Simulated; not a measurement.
# Yb4Se4, PBE: a self-consistent calculation at fixed positions

Program: an electronic-structure code (development build), plane waves with its own PAW datasets. The cell is strained, with displaced atoms. It was generated, and needn't be a real material.

## Input

Lengths are in Å, energies in eV and positions fractional. Keys for the starting density, mixing and convergence are left out.

```yaml
crystal:
  lattice:
    - [-5.958945, -0.049065, -0.056541]
    - [0.056541, -0.042263, 5.928936]
    - [3.056808, 5.948627, 2.950476]
  atoms:
    - { symbol: Yb, position: [0.71813, 0.209801, 0.489969] }
    - { symbol: Yb, position: [0.287449, 0.680932, 0.499926] }
    - { symbol: Yb, position: [0.998989, 0.518297, 0.976409] }
    - { symbol: Yb, position: [0.491231, 0.96347, 0.047364] }
    - { symbol: Se, position: [0.00277, 0.048329, 0.987745] }
    - { symbol: Se, position: [0.474225, 0.469489, 0.022138] }
    - { symbol: Se, position: [0.745296, 0.794905, 0.481621] }
    - { symbol: Se, position: [0.267329, 0.272923, 0.468583] }
kpoints:
  mp_grid: { grid: [4, 4, 3], shift: [0.0, 0.5, 0.5] }
magnetization:
  spin_polarized: true
scf:
  occupations: { method: fermi_dirac }
hamiltonian:
  pseudopotentials: { kind: paw }
  xc: pbe
basis:
  ecutwfc: 420
```

## Result

- Free energy: -77069.6399 eV per cell, -9633.7050 eV per atom (its zero depends on the PAW datasets)
- Energy extrapolated to zero smearing: -77069.5562 eV per cell
- Valence electrons: 160
- k-points at the start of the run: 24
- Spin: collinear, with every site's spin moment under 0.01 μB

Electrons near each atom are the smooth valence density's integral over a sphere (radii in Å: Yb 1.40, Se 1.40). The spheres may overlap, only waves up to 11 Å⁻¹ are summed, and the values aren't ionic charges.

| Atom | Electrons |
|---|---|
| Yb 1 | 22.22 |
| Yb 2 | 22.13 |
| Yb 3 | 22.10 |
| Yb 4 | 22.12 |
| Se 5 | 15.16 |
| Se 6 | 15.18 |
| Se 7 | 15.32 |
| Se 8 | 15.24 |

Long-wave Fourier components of the smooth valence density, as its integral over the cell times exp(-iG·r), in electrons:

| h k l | d, Å | Re | Im |
|---|---|---|---|
| 0 0 1 | 5.944 | -0.94 | -9.88 |
| 1 0 -1 | 5.362 | 12.5 | -16.7 |
| 0 1 0 | 5.336 | -2.43 | -1.53 |
| 1 0 0 | 5.291 | -10.7 | -3.33 |
| 0 1 1 | 5.274 | -1.17 | -4.88 |
| 1 -1 -1 | 4.243 | -4.12 | -12.4 |
| 1 1 0 | 4.162 | -2.08 | 15.9 |
| 1 -1 -2 | 3.456 | -18.7 | 11.3 |
| 1 -1 0 | 3.451 | -20.2 | 20.1 |
| 1 1 -1 | 3.445 | -22.5 | -24.0 |
| 1 1 1 | 3.375 | -21.3 | -15.3 |
| 1 0 -2 | 3.325 | -4.93 | -20.9 |
| 0 1 -1 | 3.317 | 1.45 | 6.76 |
| 1 0 1 | 3.274 | 9.55 | 7.47 |

This state isn't known to be the ground state.
